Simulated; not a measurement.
# AgF6Cu, PBE +U with spin-orbit coupling: a self-consistent calculation at fixed positions

Program: an electronic-structure code (development build), plane waves with its own PAW datasets. The cell is a known structure type with other elements put in, then strained and with its atoms displaced. It was generated, and needn't be a real material.

## Input

Lengths are in Å, energies in eV and positions fractional. Keys for the starting density, mixing and convergence are left out.

```yaml
crystal:
  lattice:
    - [2.43012, 4.223993, 0.019948]
    - [-2.502683, 4.265887, -0.045915]
    - [0.085113, -2.843828, 4.608075]
  atoms:
    - { symbol: Ag, position: [0.999459, 0.976192, 0.998856] }
    - { symbol: F, position: [0.239252, 0.649471, 0.769172] }
    - { symbol: F, position: [0.872257, 0.226819, 0.753516] }
    - { symbol: F, position: [0.649649, 0.893939, 0.732334] }
    - { symbol: F, position: [0.755415, 0.345509, 0.247746] }
    - { symbol: F, position: [0.09643, 0.773005, 0.226903] }
    - { symbol: F, position: [0.362219, 0.135615, 0.283599] }
    - { symbol: Cu, position: [0.455248, 0.484627, 0.470291], spin: 1, spin_axis: [0.49867, 0.86678, 0.00409] }
kpoints:
  mp_grid: { grid: [5, 5, 4], shift: [0.5, 0.0, 0.5] }
magnetization:
  noncollinear: true
  spin_orbit: true
scf:
  occupations: { method: fermi_dirac }
hamiltonian:
  pseudopotentials: { kind: paw_fr }
  xc: pbe
  hubbard:
    projectors: all-electron-ortho-atomic
    sites: [{ species: Cu, l: d, u_eff: 3.21 }]
basis:
  ecutwfc: 420
```

## Result

- Free energy: -19057.0760 eV per cell, -2382.1345 eV per atom (its zero depends on the PAW datasets)
- Energy extrapolated to zero smearing: -19057.0516 eV per cell
- Valence electrons: 80
- k-points at the start of the run: 100
- Spin: spinor wavefunctions
- Total spin moment of the cell: about (-0.1, 0.0, 0.0) μB

Electrons near each atom are the smooth valence density's integral over a sphere (radii in Å: Ag 1.40, F 0.96, Cu 1.40). The spheres may overlap, only waves up to 11 Å⁻¹ are summed, and the values aren't ionic charges. The spin moments are the program's own, under a smooth weight round each atom that overlaps its neighbours', so an atom can show some of a neighbour's spin and they needn't add up to the total.

| Atom | Electrons | Spin moment (x, y, z), μB |
|---|---|---|
| Ag 1 | 20.21 | 0.06, -0.23, -0.15 |
| F 2 | 6.82 | 0.01, -0.03, -0.01 |
| F 3 | 6.68 | 0.01, -0.02, -0.02 |
| F 4 | 6.77 | 0.02, -0.09, -0.06 |
| F 5 | 6.73 | 0.00, -0.01, -0.01 |
| F 6 | 6.84 | 0.01, -0.03, -0.02 |
| F 7 | 6.78 | -0.02, 0.04, 0.02 |
| Cu 8 | 19.22 | -0.14, 0.38, 0.24 |

Eigenvalues of the Hubbard occupation matrices (spin and orbital together):

- Cu 8 3d: 0.52 0.91 0.95 0.95 0.99 0.99 0.99 0.99 1.00 1.00

Long-wave Fourier components of the smooth valence density, as its integral over the cell times exp(-iG·r), in electrons:

| h k l | d, Å | Re | Im |
|---|---|---|---|
| 0 0 1 | 4.598 | -1.04 | -2.80 |
| 0 1 0 | 4.071 | 2.03 | -0.40 |
| 1 0 0 | 4.069 | 1.54 | -3.12 |
| 1 1 -1 | 4.063 | 3.25 | -0.82 |
| 0 1 -1 | 3.689 | 33.5 | 1.62 |
| 1 1 0 | 3.606 | 34.3 | 10.4 |
| 1 0 -1 | 3.576 | 35.9 | 0.99 |
| 1 0 1 | 2.700 | 21.0 | 5.60 |
| 1 1 -2 | 2.684 | 18.2 | 0.59 |
| 0 1 1 | 2.656 | 17.6 | 7.68 |
| 1 2 -1 | 2.472 | 12.1 | 7.40 |
| 1 -1 0 | 2.466 | 11.0 | 0.41 |
| 2 1 -1 | 2.437 | 6.94 | 7.94 |
| 0 1 -2 | 2.349 | -7.24 | 5.87 |

This state isn't known to be the ground state.
